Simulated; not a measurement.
# SnHfPt, a composed functional: a self-consistent calculation at fixed positions

Program: an electronic-structure code (development build), plane waves with its own PAW datasets. The cell is a known structure type with other elements put in, then strained and with its atoms displaced. It was generated, and needn't be a real material.

## Input

Lengths are in Å, energies in eV and positions fractional. Keys for the starting density, mixing and convergence are left out.

```yaml
crystal:
  lattice:
    - [0.016444, 3.145333, 3.150407]
    - [3.164221, 0.001008, 3.165842]
    - [3.130916, 3.127463, 0.034313]
  atoms:
    - { symbol: Sn, position: [0.505356, 0.495357, 0.502939] }
    - { symbol: Hf, position: [0.004084, 0.016683, 0.000495] }
    - { symbol: Pt, position: [0.247415, 0.258382, 0.246573] }
kpoints:
  mp_grid: { grid: [3, 3, 3], shift: [0, 0, 0] }
magnetization:
  spin_polarized: false
scf:
  occupations: { method: gaussian, width: 0.0525 }
hamiltonian:
  pseudopotentials: { kind: paw }
  xc: { preset: r2scan0, exx: 0.2 }
basis:
  ecutwfc: 500
```

## Result

The hybrid ran on the mesh above. Its free energy and density were then corrected to a 5×5×5 mesh, by adding the change that an r2SCAN run showed between the two meshes.

- Free energy: -34305.5911 eV per cell, -11435.1970 eV per atom (its zero depends on the PAW datasets)
- Valence electrons: 58
- k-points at the start of the run: 14
- Spin: not polarised

Electrons near each atom are the smooth valence density's integral over a sphere (radii in Å: Sn 1.40, Hf 1.40, Pt 1.40). The spheres may overlap, only waves up to 11 Å⁻¹ are summed, and the values aren't ionic charges.

| Atom | Electrons |
|---|---|
| Sn 1 | 12.51 |
| Hf 2 | 23.96 |
| Pt 3 | 17.43 |

Long-wave Fourier components of the smooth valence density, as the integral over the cell of the density times exp(-iG·r), in electrons:

| h k l | d, Å | Re | Im |
|---|---|---|---|
| 1 1 1 | 3.644 | 9.89 | 10.4 |
| 0 1 0 | 3.643 | 9.12 | -15.0 |
| 1 0 0 | 3.619 | 10.1 | -12.9 |
| 0 0 1 | 3.591 | 10.1 | -12.5 |
| 1 1 0 | 3.141 | 14.8 | -1.95 |
| 0 1 1 | 3.139 | 14.9 | -1.48 |
| 1 0 1 | 3.136 | 15.0 | -1.38 |
| 1 2 1 | 2.238 | 26.8 | -3.70 |
| 2 1 1 | 2.226 | 26.9 | -2.48 |
| 1 -1 0 | 2.225 | 27.0 | 1.22 |
| 1 1 2 | 2.212 | 26.7 | -2.04 |
| 0 1 -1 | 2.212 | 26.8 | -1.64 |
| 1 0 -1 | 2.203 | 26.7 | -0.43 |
| 2 2 1 | 1.904 | 5.89 | -8.49 |

This state isn't known to be the ground state.
